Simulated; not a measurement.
# Sr2S2Pt6, r2SCAN: a self-consistent calculation at fixed positions

Program: an electronic-structure code (development build), plane waves with its own PAW datasets. The cell is a known structure type with other elements put in, at an estimated volume. It was generated, and needn't be a real material.

## Input

Lengths are in Å, energies in eV and positions fractional. Keys for the starting density, mixing and convergence are left out.

```yaml
crystal:
  lattice:
    - [7.209677, 0.0, 0.0]
    - [0.0, 6.007771, 0.0]
    - [-1.463443, 0.0, 4.66442]
  atoms:
    - { symbol: Sr, position: [0.7016, 0.25, 0.3473] }
    - { symbol: Sr, position: [0.2984, 0.75, 0.6527] }
    - { symbol: S, position: [0.1566, 0.25, 0.0639] }
    - { symbol: S, position: [0.8434, 0.75, 0.9361] }
    - { symbol: Pt, position: [0.1081, 0.25, 0.6735] }
    - { symbol: Pt, position: [0.8919, 0.75, 0.3265] }
    - { symbol: Pt, position: [0.3287, 0.4855, 0.1743] }
    - { symbol: Pt, position: [0.6713, 0.9855, 0.8257] }
    - { symbol: Pt, position: [0.6713, 0.5145, 0.8257] }
    - { symbol: Pt, position: [0.3287, 0.0145, 0.1743] }
kpoints:
  mp_grid: { grid: [3, 3, 4], shift: [0.0, 0.5, 0.0] }
magnetization:
  spin_polarized: false
scf:
  occupations: { method: fermi_dirac }
  lower_state_search: "off"
hamiltonian:
  pseudopotentials: { kind: paw }
  xc: r2scan
basis:
  ecutwfc: 500
```

## Result

- Free energy: -84132.9633 eV per cell, -8413.2963 eV per atom (its zero depends on the PAW datasets)
- Energy extrapolated to zero smearing: -84132.9462 eV per cell
- Valence electrons: 140
- k-points at the start of the run: 14
- Spin: not polarised

Electrons near each atom are the smooth valence density's integral over a sphere (radii in Å: Sr 1.40, S 1.32, Pt 1.40). The spheres may overlap, only waves up to 11 Å⁻¹ are summed, and the values aren't ionic charges.

| Atom | Electrons |
|---|---|
| Sr 1 | 8.27 |
| Sr 2 | 8.27 |
| S 3 | 8.71 |
| S 4 | 8.71 |
| Pt 5 | 17.59 |
| Pt 6 | 17.59 |
| Pt 7 | 17.64 |
| Pt 8 | 17.64 |
| Pt 9 | 17.64 |
| Pt 10 | 17.64 |

Long-wave Fourier components of the smooth valence density, as its integral over the cell times exp(-iG·r), in electrons:

| h k l | d, Å | Re | Im |
|---|---|---|---|
| 1 0 0 | 6.879 | -4.90 | 0.00 |
| 0 0 1 | 4.664 | 13.0 | 0.00 |
| 1 0 -1 | 4.544 | 4.78 | 0.00 |
| 1 1 0 | 4.525 | -16.3 | 0.00 |
| 1 -1 0 | 4.525 | 16.3 | 0.00 |
| 0 1 1 | 3.684 | 6.46 | 0.00 |
| 0 1 -1 | 3.684 | -6.46 | 0.00 |
| 1 1 -1 | 3.624 | -26.9 | 0.00 |
| 1 -1 -1 | 3.624 | 26.9 | 0.00 |
| 2 0 0 | 3.439 | -33.1 | 0.00 |
| 1 0 1 | 3.415 | -32.2 | 0.00 |
| 2 0 -1 | 3.276 | -59.7 | 0.00 |
| 0 2 0 | 3.004 | 6.77 | 0.00 |
| 2 1 0 | 2.985 | -27.5 | 0.00 |

This state isn't known to be the ground state.
